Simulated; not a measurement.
# ZnCO6Y2, a composed functional: a self-consistent calculation at fixed positions

Program: an electronic-structure code (development build), plane waves with its own PAW datasets. The cell is a known structure type with other elements put in, then strained and with its atoms displaced. It was generated, and needn't be a real material.

## Input

Lengths are in Å, energies in eV and positions fractional. Keys for the starting density, mixing and convergence are left out.

```yaml
crystal:
  lattice:
    - [0.086578, 3.905887, 3.882596]
    - [3.860697, 0.033433, 3.935742]
    - [3.851977, 3.950312, 0.042153]
  atoms:
    - { symbol: Zn, position: [0.484105, 0.536895, 0.491359] }
    - { symbol: C, position: [0.007825, 0.00554, 0.988275] }
    - { symbol: O, position: [0.725767, 0.27355, 0.312452] }
    - { symbol: O, position: [0.278265, 0.73415, 0.256976] }
    - { symbol: O, position: [0.270986, 0.745422, 0.72851] }
    - { symbol: O, position: [0.737486, 0.276641, 0.717068] }
    - { symbol: O, position: [0.272666, 0.264437, 0.731911] }
    - { symbol: O, position: [0.72589, 0.714077, 0.299302] }
    - { symbol: "Y", position: [0.280545, 0.228359, 0.250496] }
    - { symbol: "Y", position: [0.748283, 0.751047, 0.746252] }
kpoints:
  mp_grid: { grid: [4, 4, 4], shift: [0.0, 0.0, 0.0] }
magnetization:
  spin_polarized: false
scf:
  occupations: { method: tetrahedron }
  lower_state_search: "off"
hamiltonian:
  pseudopotentials: { kind: paw }
  xc: { exchange: r2scan, correlation: pbe }
basis:
  ecutwfc: 500
```

## Result

- Free energy: -14701.1149 eV per cell, -1470.1115 eV per atom (its zero depends on the PAW datasets)
- Valence electrons: 74
- k-points at the start of the run: 36
- Spin: not polarised

Electrons near each atom are the smooth valence density's integral over a sphere (radii in Å: Zn 1.40, C 1.06, O 0.95, Y 1.40). The spheres may overlap, only waves up to 11 Å⁻¹ are summed, and the values aren't ionic charges.

| Atom | Electrons |
|---|---|
| Zn 1 | 15.11 |
| C 2 | 2.92 |
| O 3 | 5.70 |
| O 4 | 5.72 |
| O 5 | 5.73 |
| O 6 | 5.62 |
| O 7 | 5.63 |
| O 8 | 5.78 |
| Y 9 | 8.46 |
| Y 10 | 8.46 |

Long-wave Fourier components of the smooth valence density, as its integral over the cell times exp(-iG·r), in electrons:

| h k l | d, Å | Re | Im |
|---|---|---|---|
| 1 1 1 | 4.532 | -10.7 | 1.13 |
| 0 1 0 | 4.479 | -9.64 | 2.20 |
| 0 0 1 | 4.465 | -13.5 | 0.09 |
| 1 0 0 | 4.397 | -12.7 | -0.87 |
| 1 0 1 | 3.911 | 9.21 | 0.07 |
| 1 1 0 | 3.887 | 9.44 | -3.17 |
| 0 1 1 | 3.812 | 9.79 | -0.59 |
| 0 1 -1 | 2.761 | 10.9 | -1.71 |
| 1 1 2 | 2.758 | 11.8 | 0.46 |
| 1 2 1 | 2.756 | 10.9 | -0.76 |
| 2 1 1 | 2.753 | 10.6 | -1.65 |
| 1 -1 0 | 2.702 | 10.0 | 0.25 |
| 1 0 -1 | 2.688 | 11.3 | -3.65 |
| 2 1 2 | 2.368 | -6.74 | 0.44 |

This state isn't known to be the ground state.
